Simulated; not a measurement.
# Cl9Cs4Pb3RbH3O6, a composed functional: a self-consistent calculation at fixed positions

Program: an electronic-structure code (development build), plane waves with its own PAW datasets. The cell is a stack of two films. It was generated, and needn't be a real material.

## Input

Lengths are in Å, energies in eV and positions fractional. Keys for the starting density, mixing and convergence are left out.

```yaml
crystal:
  lattice:
    - [5.364649, -0.022265, 0.110763]
    - [-0.022265, 5.872483, -0.031238]
    - [0.454509, -0.128181, 22.05632]
  atoms:
    - { symbol: Cl, position: [0.532542, 0.663003, 0.180745] }
    - { symbol: Cl, position: [0.529463, 0.653982, 0.422886] }
    - { symbol: Cl, position: [0.532176, 0.647983, 0.665689] }
    - { symbol: Cl, position: [0.028599, 0.660985, 0.062814] }
    - { symbol: Cl, position: [0.02328, 0.658538, 0.305822] }
    - { symbol: Cl, position: [0.024098, 0.64034, 0.545999] }
    - { symbol: Cl, position: [0.526199, 0.154513, 0.059659] }
    - { symbol: Cl, position: [0.511689, 0.151069, 0.30334] }
    - { symbol: Cl, position: [0.516907, 0.15295, 0.545654] }
    - { symbol: Cs, position: [0.020664, 0.154045, 0.179075] }
    - { symbol: Cs, position: [0.019761, 0.160571, 0.422985] }
    - { symbol: Cs, position: [0.016748, 0.156042, 0.66422] }
    - { symbol: Pb, position: [0.516106, 0.660347, 0.059115] }
    - { symbol: Pb, position: [0.525697, 0.658674, 0.304075] }
    - { symbol: Pb, position: [0.527968, 0.667374, 0.546938] }
    - { symbol: Cs, position: [0.321704, 0.180685, 0.953969] }
    - { symbol: Rb, position: [0.825355, 0.683563, 0.833864] }
    - { symbol: H, position: [0.807, 0.681148, 0.953713] }
    - { symbol: H, position: [0.317622, 0.684878, 0.835084] }
    - { symbol: H, position: [0.828783, 0.192732, 0.832053] }
    - { symbol: O, position: [0.560539, 0.687157, 0.956636] }
    - { symbol: O, position: [0.084815, 0.693039, 0.954969] }
    - { symbol: O, position: [0.323922, 0.423162, 0.830083] }
    - { symbol: O, position: [0.320248, 0.93744, 0.833379] }
    - { symbol: O, position: [0.813229, 0.18688, 0.767279] }
    - { symbol: O, position: [0.818148, 0.17949, 0.897974] }
kpoints:
  mp_grid: { grid: [4, 3, 1], shift: [0.5, 0.0, 0.0] }
magnetization:
  spin_polarized: false
scf:
  occupations: { method: cold, width: 0.0188 }
  lower_state_search: "off"
hamiltonian:
  pseudopotentials: { kind: paw }
  xc: { exchange: rpw86, correlation: lda }
basis:
  ecutwfc: 420
```

## Result

- Free energy: -76323.9115 eV per cell, -2935.5351 eV per atom (its zero depends on the PAW datasets)
- Energy extrapolated to zero smearing: -76323.9118 eV per cell
- Valence electrons: 189
- k-points at the start of the run: 6
- Spin: not polarised

Electrons near each atom are the smooth valence density's integral over a sphere (radii in Å: Cl 1.28, Cs 1.40, Pb 1.40, Rb 1.40, H 0.66, O 0.95). The spheres may overlap, only waves up to 11 Å⁻¹ are summed, and the values aren't ionic charges.

| Atom | Electrons |
|---|---|
| Cl 1 | 6.25 |
| Cl 2 | 6.27 |
| Cl 3 | 6.18 |
| Cl 4 | 6.21 |
| Cl 5 | 6.28 |
| Cl 6 | 6.26 |
| Cl 7 | 6.29 |
| Cl 8 | 6.22 |
| Cl 9 | 6.22 |
| Cs 10 | 6.65 |
| Cs 11 | 6.65 |
| Cs 12 | 6.68 |
| Pb 13 | 11.91 |
| Pb 14 | 11.91 |
| Pb 15 | 11.88 |
| Cs 16 | 6.74 |
| Rb 17 | 7.46 |
| H 18 | 0.59 |
| H 19 | 0.51 |
| H 20 | 0.53 |
| O 21 | 5.49 |
| O 22 | 5.30 |
| O 23 | 5.24 |
| O 24 | 5.26 |
| O 25 | 5.35 |
| O 26 | 5.31 |

Long-wave Fourier components of the smooth valence density, as its integral over the cell times exp(-iG·r), in electrons:

| h k l | d, Å | Re | Im |
|---|---|---|---|
| 0 0 1 | 22.041 | 12.4 | -0.78 |
| 0 0 2 | 11.021 | 15.0 | 9.00 |
| 0 0 3 | 7.347 | 2.88 | 14.4 |
| 0 1 0 | 5.872 | -16.9 | 28.4 |
| 0 1 -1 | 5.690 | -9.88 | -5.58 |
| 0 1 1 | 5.659 | 13.4 | 6.99 |
| 0 0 4 | 5.510 | 0.60 | -32.4 |
| 1 0 0 | 5.361 | -31.7 | 5.89 |
| 1 0 1 | 5.259 | 0.03 | 8.02 |
| 0 1 -2 | 5.206 | -9.60 | 9.83 |
| 1 0 -1 | 5.161 | 3.65 | -15.8 |
| 0 1 2 | 5.159 | -2.66 | 15.3 |
| 1 0 2 | 4.901 | -9.30 | 0.86 |
| 1 0 -2 | 4.745 | -12.4 | -10.5 |

This state isn't known to be the ground state.
